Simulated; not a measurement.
# Sn2Se4O10, r2SCAN: a self-consistent calculation at fixed positions

Program: an electronic-structure code (development build), plane waves with its own PAW datasets. The cell is a known structure type with other elements put in, then strained and with its atoms displaced. It was generated, and needn't be a real material.

## Input

Lengths are in Å, energies in eV and positions fractional. Keys for the starting density, mixing and convergence are left out.

```yaml
crystal:
  lattice:
    - [4.0831, 5.75141, -0.000886]
    - [3.971622, -5.672384, -0.024769]
    - [2.98149, 0.018019, -5.274236]
  atoms:
    - { symbol: Sn, position: [0.583793, 0.403741, 0.771655] }
    - { symbol: Sn, position: [0.401736, 0.568514, 0.244635] }
    - { symbol: Se, position: [0.281291, 0.997801, 0.403829] }
    - { symbol: Se, position: [0.988919, 0.70786, 0.125609] }
    - { symbol: Se, position: [0.714027, 0.000389, 0.640441] }
    - { symbol: Se, position: [0.998299, 0.276897, 0.894463] }
    - { symbol: O, position: [0.477641, 0.925796, 0.277026] }
    - { symbol: O, position: [0.087116, 0.528496, 0.235913] }
    - { symbol: O, position: [0.528859, 0.063873, 0.726374] }
    - { symbol: O, position: [0.912783, 0.476004, 0.780298] }
    - { symbol: O, position: [0.390155, 0.281358, 0.184463] }
    - { symbol: O, position: [0.720493, 0.595583, 0.31638] }
    - { symbol: O, position: [0.596654, 0.72259, 0.827745] }
    - { symbol: O, position: [0.281126, 0.408935, 0.678492] }
    - { symbol: O, position: [0.076983, 0.907659, 0.253635] }
    - { symbol: O, position: [0.92646, 0.099954, 0.736189] }
kpoints:
  mp_grid: { grid: [3, 3, 4], shift: [0.0, 0.0, 0.0] }
magnetization:
  spin_polarized: false
scf:
  occupations: { method: fermi_dirac, width: 0.106 }
  lower_state_search: "off"
hamiltonian:
  pseudopotentials: { kind: paw }
  xc: r2scan
basis:
  ecutwfc: 500
```

## Result

- Free energy: -39661.0259 eV per cell, -2478.8141 eV per atom (its zero depends on the PAW datasets)
- Energy extrapolated to zero smearing: -39661.0120 eV per cell
- Valence electrons: 152
- k-points at the start of the run: 19
- Spin: not polarised

Electrons near each atom are the smooth valence density's integral over a sphere (radii in Å: Sn 1.40, Se 1.40, O 0.95). The spheres may overlap, only waves up to 11 Å⁻¹ are summed, and the values aren't ionic charges.

| Atom | Electrons |
|---|---|
| Sn 1 | 12.16 |
| Sn 2 | 12.26 |
| Se 3 | 16.06 |
| Se 4 | 16.69 |
| Se 5 | 17.49 |
| Se 6 | 16.18 |
| O 7 | 5.73 |
| O 8 | 5.80 |
| O 9 | 6.01 |
| O 10 | 5.73 |
| O 11 | 5.81 |
| O 12 | 5.82 |
| O 13 | 5.86 |
| O 14 | 5.73 |
| O 15 | 5.73 |
| O 16 | 5.85 |

Long-wave Fourier components of the smooth valence density, as its integral over the cell times exp(-iG·r), in electrons:

| h k l | d, Å | Re | Im |
|---|---|---|---|
| 1 0 0 | 6.019 | -0.14 | -0.11 |
| 0 1 0 | 5.917 | -1.40 | -1.39 |
| 1 -1 0 | 5.711 | -0.27 | 0.51 |
| 0 0 1 | 5.265 | 1.64 | 0.99 |
| 1 0 1 | 5.201 | -15.3 | 1.41 |
| 0 1 1 | 5.155 | 10.6 | 3.32 |
| 1 1 1 | 3.952 | 2.75 | 1.51 |
| 1 -1 -1 | 3.879 | 30.8 | 3.76 |
| 1 -1 1 | 3.863 | -27.9 | 0.15 |
| 1 1 0 | 3.499 | -6.04 | 1.43 |
| 2 -1 0 | 3.372 | -22.6 | -2.22 |
| 1 0 -1 | 3.326 | 49.5 | 5.70 |
| 1 -2 0 | 3.318 | -28.2 | 1.97 |
| 0 1 -1 | 3.303 | -51.9 | -5.45 |

This state isn't known to be the ground state.
